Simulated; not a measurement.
# Eu2Ir2Cl6, PBE: a self-consistent calculation at fixed positions

Program: an electronic-structure code (development build), plane waves with its own PAW datasets. The cell is a known structure type with other elements put in, then strained and with its atoms displaced. It was generated, and needn't be a real material.

## Input

Lengths are in Å, energies in eV and positions fractional. Keys for the starting density, mixing and convergence are left out.

```yaml
crystal:
  lattice:
    - [3.495935, 6.05687, -0.000424]
    - [-3.495737, 6.056756, -0.001289]
    - [0.000718, -0.000821, 5.803403]
  atoms:
    - { symbol: Eu, position: [0.314619, 0.35363, 0.729508] }
    - { symbol: Eu, position: [0.644417, 0.693525, 0.237072] }
    - { symbol: Ir, position: [0.022312, 0.999835, 0.000789] }
    - { symbol: Ir, position: [0.004279, 0.988314, 0.507979] }
    - { symbol: Cl, position: [0.163301, 0.154432, 0.264391] }
    - { symbol: Cl, position: [0.871739, 0.286154, 0.757497] }
    - { symbol: Cl, position: [0.667205, 0.138523, 0.233378] }
    - { symbol: Cl, position: [0.825835, 0.862984, 0.769063] }
    - { symbol: Cl, position: [0.169055, 0.709725, 0.244119] }
    - { symbol: Cl, position: [0.3136, 0.862842, 0.745419] }
kpoints:
  mp_grid: { grid: [3, 3, 3], shift: [0.0, 0.0, 0.0] }
magnetization:
  spin_polarized: false
scf:
  occupations: { method: fermi_dirac }
  lower_state_search: "off"
hamiltonian:
  pseudopotentials: { kind: paw }
  xc: pbe
basis:
  ecutwfc: 420
```

## Result

- Free energy: -47870.0053 eV per cell, -4787.0005 eV per atom (its zero depends on the PAW datasets)
- Energy extrapolated to zero smearing: -47868.9694 eV per cell
- Valence electrons: 110
- k-points at the start of the run: 14
- Spin: not polarised

Electrons near each atom are the smooth valence density's integral over a sphere (radii in Å: Eu 1.40, Ir 1.40, Cl 1.28). The spheres may overlap, only waves up to 11 Å⁻¹ are summed, and the values aren't ionic charges.

| Atom | Electrons |
|---|---|
| Eu 1 | 14.67 |
| Eu 2 | 14.67 |
| Ir 3 | 16.43 |
| Ir 4 | 16.30 |
| Cl 5 | 6.36 |
| Cl 6 | 6.48 |
| Cl 7 | 6.24 |
| Cl 8 | 6.33 |
| Cl 9 | 6.49 |
| Cl 10 | 6.43 |

Long-wave Fourier components of the smooth valence density, as its integral over the cell times exp(-iG·r), in electrons:

| h k l | d, Å | Re | Im |
|---|---|---|---|
| 1 1 0 | 6.057 | 22.4 | -1.57 |
| 1 0 0 | 6.056 | 22.4 | -5.30 |
| 0 1 0 | 6.055 | 28.1 | 2.65 |
| 0 0 1 | 5.803 | 0.45 | 0.57 |
| 1 1 -1 | 4.191 | 13.7 | -3.91 |
| 0 1 -1 | 4.191 | -14.2 | 3.50 |
| 1 0 1 | 4.190 | 13.0 | 6.83 |
| 1 0 -1 | 4.190 | -13.0 | -2.29 |
| 1 1 1 | 4.190 | -12.8 | -2.25 |
| 0 1 1 | 4.189 | 16.0 | -0.47 |
| 2 1 0 | 3.497 | 35.4 | -3.62 |
| 1 2 0 | 3.497 | 36.4 | -2.01 |
| 1 -1 0 | 3.496 | 36.0 | 4.59 |
| 2 2 0 | 3.028 | -0.77 | -1.53 |

This state isn't known to be the ground state.
